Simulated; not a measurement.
# Ir2Ti2, PBEsol: a self-consistent calculation at fixed positions

Program: an electronic-structure code (development build), plane waves with its own PAW datasets. The cell is a known structure type with other elements put in, at an estimated volume. It was generated, and needn't be a real material.

## Input

Lengths are in Å, energies in eV and positions fractional. Keys for the starting density, mixing and convergence are left out.

```yaml
crystal:
  lattice:
    - [3.96936402, 0.0, 0.0]
    - [0.0, 3.96936402, 0.0]
    - [0.0, 0.0, 3.8019635]
  atoms:
    - { symbol: Ir, position: [0.5, 0.5, 0.0] }
    - { symbol: Ir, position: [0.0, 0.0, 0.0] }
    - { symbol: Ti, position: [0.0, 0.5, 0.5] }
    - { symbol: Ti, position: [0.5, 0.0, 0.5] }
kpoints:
  mp_grid: { grid: [5, 5, 5], shift: [0.0, 0.0, 0.0] }
magnetization:
  spin_polarized: false
scf:
  occupations: { method: fermi_dirac }
  lower_state_search: "off"
hamiltonian:
  pseudopotentials: { kind: paw }
  xc: pbesol
basis:
  ecutwfc: 420
```

## Result

- Free energy: -28548.9797 eV per cell, -7137.2449 eV per atom (its zero depends on the PAW datasets)
- Energy extrapolated to zero smearing: -28548.9039 eV per cell
- Valence electrons: 58
- k-points at the start of the run: 18
- Spin: not polarised

Electrons near each atom are the smooth valence density's integral over a sphere (radii in Å: Ir 1.40, Ti 1.40). The spheres may overlap, only waves up to 11 Å⁻¹ are summed, and the values aren't ionic charges.

| Atom | Electrons |
|---|---|
| Ir 1 | 16.12 |
| Ir 2 | 16.12 |
| Ti 3 | 11.16 |
| Ti 4 | 11.16 |

Long-wave Fourier components of the smooth valence density, as its integral over the cell times exp(-iG·r), in electrons:

| h k l | d, Å | Re | Im |
|---|---|---|---|
| 0 0 1 | 3.802 | 6.95 | 0.00 |
| 1 1 0 | 2.807 | 4.80 | 0.00 |
| 1 -1 0 | 2.807 | 4.80 | 0.00 |
| 1 1 1 | 2.258 | 24.9 | 0.00 |
| 1 1 -1 | 2.258 | 24.9 | 0.00 |
| 1 -1 1 | 2.258 | 24.9 | 0.00 |
| 1 -1 -1 | 2.258 | 24.9 | 0.00 |
| 0 2 0 | 1.985 | 20.6 | 0.00 |
| 2 0 0 | 1.985 | 20.6 | 0.00 |
| 0 0 2 | 1.901 | 19.0 | 0.00 |
| 0 2 1 | 1.759 | 0.67 | 0.00 |
| 0 2 -1 | 1.759 | 0.67 | 0.00 |
| 2 0 1 | 1.759 | 0.67 | 0.00 |
| 2 0 -1 | 1.759 | 0.67 | 0.00 |

This state isn't known to be the ground state.
